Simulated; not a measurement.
# Lu2Cl2Ge4H4, a composed functional: a self-consistent calculation at fixed positions

Program: an electronic-structure code (development build), plane waves with its own PAW datasets. The cell is a known structure type with other elements put in, then strained and with its atoms displaced. It was generated, and needn't be a real material.

## Input

Lengths are in Å, energies in eV and positions fractional. Keys for the starting density, mixing and convergence are left out.

```yaml
crystal:
  lattice:
    - [6.497255, -0.143789, -0.260092]
    - [-0.081692, 3.890804, -0.174296]
    - [-2.038066, -0.274855, 7.267313]
  atoms:
    - { symbol: Lu, position: [0.282368, 0.249439, 0.102912] }
    - { symbol: Lu, position: [0.73113, 0.750352, 0.893199] }
    - { symbol: Cl, position: [0.221801, 0.751598, 0.427878] }
    - { symbol: Cl, position: [0.772501, 0.250354, 0.57731] }
    - { symbol: Ge, position: [0.110139, 0.75036, 0.905072] }
    - { symbol: Ge, position: [0.894073, 0.252978, 0.094363] }
    - { symbol: H, position: [0.124399, 0.75611, 0.758598] }
    - { symbol: H, position: [0.873176, 0.26491, 0.235992] }
    - { symbol: Ge, position: [0.539386, 0.74341, 0.160076] }
    - { symbol: Ge, position: [0.455279, 0.257564, 0.838822] }
    - { symbol: H, position: [0.642849, 0.74959, 0.301229] }
    - { symbol: H, position: [0.359288, 0.2549, 0.698732] }
kpoints:
  mp_grid: { grid: [3, 5, 3], shift: [0.0, 0.0, 0.5] }
magnetization:
  spin_polarized: false
scf:
  occupations: { method: gaussian, width: 0.2581 }
  lower_state_search: "off"
hamiltonian:
  pseudopotentials: { kind: paw }
  xc: { exchange: r2scan, correlation: pbe }
basis:
  ecutwfc: 500
```

## Result

- Free energy: -48904.2524 eV per cell, -4075.3544 eV per atom (its zero depends on the PAW datasets)
- Energy extrapolated to zero smearing: -48904.1535 eV per cell
- Valence electrons: 124
- k-points at the start of the run: 23
- Spin: not polarised

Electrons near each atom are the smooth valence density's integral over a sphere (radii in Å: Lu 1.40, Cl 1.28, Ge 1.40, H 0.66). The spheres may overlap, only waves up to 11 Å⁻¹ are summed, and the values aren't ionic charges.

| Atom | Electrons |
|---|---|
| Lu 1 | 23.54 |
| Lu 2 | 23.47 |
| Cl 3 | 6.15 |
| Cl 4 | 6.17 |
| Ge 5 | 13.91 |
| Ge 6 | 13.89 |
| H 7 | 1.05 |
| H 8 | 1.10 |
| Ge 9 | 13.87 |
| Ge 10 | 13.85 |
| H 11 | 1.21 |
| H 12 | 1.26 |

Long-wave Fourier components of the smooth valence density, as its integral over the cell times exp(-iG·r), in electrons:

| h k l | d, Å | Re | Im |
|---|---|---|---|
| 0 0 1 | 7.158 | 59.9 | 0.71 |
| 1 0 0 | 6.175 | -9.78 | -0.33 |
| 1 0 -1 | 5.621 | 11.3 | -1.37 |
| 1 0 1 | 4.088 | -16.4 | 0.51 |
| 0 1 0 | 3.876 | -1.02 | 0.00 |
| 1 0 -2 | 3.624 | 26.3 | -2.52 |
| 0 0 2 | 3.579 | 11.3 | -0.01 |
| 0 1 -1 | 3.546 | 12.4 | -0.43 |
| 1 -1 0 | 3.387 | 21.3 | -1.69 |
| 0 1 1 | 3.286 | -13.0 | -0.21 |
| 2 0 -1 | 3.224 | -15.6 | 4.45 |
| 1 1 -1 | 3.206 | -2.77 | 1.07 |
| 1 1 0 | 3.188 | -19.5 | 1.20 |
| 1 -1 -1 | 3.176 | 4.06 | -1.65 |

This state isn't known to be the ground state.
